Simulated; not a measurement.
# Cu2O4Al2, RPBE with spin-orbit coupling: a self-consistent calculation at fixed positions

Program: an electronic-structure code (development build), plane waves with its own PAW datasets. The cell is a known structure type with other elements put in, then strained and with its atoms displaced. It was generated, and needn't be a real material.

## Input

Lengths are in Å, energies in eV and positions fractional. Keys for the starting density, mixing and convergence are left out.

```yaml
crystal:
  lattice:
    - [2.80128, 0.023761, 0.020083]
    - [-1.380062, 2.382549, 0.06334]
    - [0.084734, 0.357515, 11.686495]
  atoms:
    - { symbol: Cu, position: [0.361011, 0.651636, 0.256659], spin: 1, spin_axis: [0.00725, 0.03058, 0.99951] }
    - { symbol: Cu, position: [0.665314, 0.324209, 0.74379], spin: 1, spin_axis: [0.00725, 0.03058, 0.99951] }
    - { symbol: O, position: [0.309267, 0.657725, 0.077285] }
    - { symbol: O, position: [0.644657, 0.36625, 0.575026] }
    - { symbol: O, position: [0.362076, 0.674164, 0.427432] }
    - { symbol: O, position: [0.680595, 0.333483, 0.927873] }
    - { symbol: Al, position: [0.994486, 0.007918, 0.003338] }
    - { symbol: Al, position: [0.975266, 0.000338, 0.507833] }
kpoints:
  mp_grid: { grid: [7, 7, 2], shift: [0.5, 0.5, 0.5] }
magnetization:
  noncollinear: true
  spin_orbit: true
scf:
  occupations: { method: fermi_dirac, width: 0.0838 }
hamiltonian:
  pseudopotentials: { kind: paw_fr }
  xc: rpbe
basis:
  ecutwfc: 420
```

## Result

- Free energy: -16623.0952 eV per cell, -2077.8869 eV per atom (its zero depends on the PAW datasets)
- Energy extrapolated to zero smearing: -16623.0951 eV per cell
- Valence electrons: 68
- k-points at the start of the run: 98
- Spin: spinor wavefunctions, with every site's spin moment under 0.01 μB

Electrons near each atom are the smooth valence density's integral over a sphere (radii in Å: Cu 1.40, O 0.95, Al 1.40). The spheres may overlap, only waves up to 11 Å⁻¹ are summed, and the values aren't ionic charges.

| Atom | Electrons |
|---|---|
| Cu 1 | 18.41 |
| Cu 2 | 18.43 |
| O 3 | 5.92 |
| O 4 | 5.99 |
| O 5 | 5.91 |
| O 6 | 5.90 |
| Al 7 | 4.97 |
| Al 8 | 5.17 |

Long-wave Fourier components of the smooth valence density, as the integral over the cell of the density times exp(-iG·r), in electrons:

| h k l | d, Å | Re | Im |
|---|---|---|---|
| 0 0 1 | 11.669 | -1.51 | -0.03 |
| 0 0 2 | 5.835 | -17.7 | -0.44 |
| 0 0 3 | 3.890 | 3.71 | 0.01 |
| 0 0 4 | 2.917 | 24.1 | 0.01 |
| 1 0 0 | 2.434 | -22.6 | 1.29 |
| 1 0 1 | 2.404 | -24.6 | 1.54 |
| 1 -1 0 | 2.400 | -16.5 | 1.42 |
| 0 1 0 | 2.391 | -21.3 | -0.57 |
| 0 1 1 | 2.371 | 28.3 | 0.76 |
| 1 0 -1 | 2.363 | 28.8 | -1.85 |
| 1 -1 -1 | 2.359 | -30.6 | 3.31 |
| 1 -1 1 | 2.342 | 27.3 | -3.24 |
| 0 0 5 | 2.334 | -5.33 | 0.26 |
| 0 1 -1 | 2.315 | -26.2 | -2.01 |

This state isn't known to be the ground state.
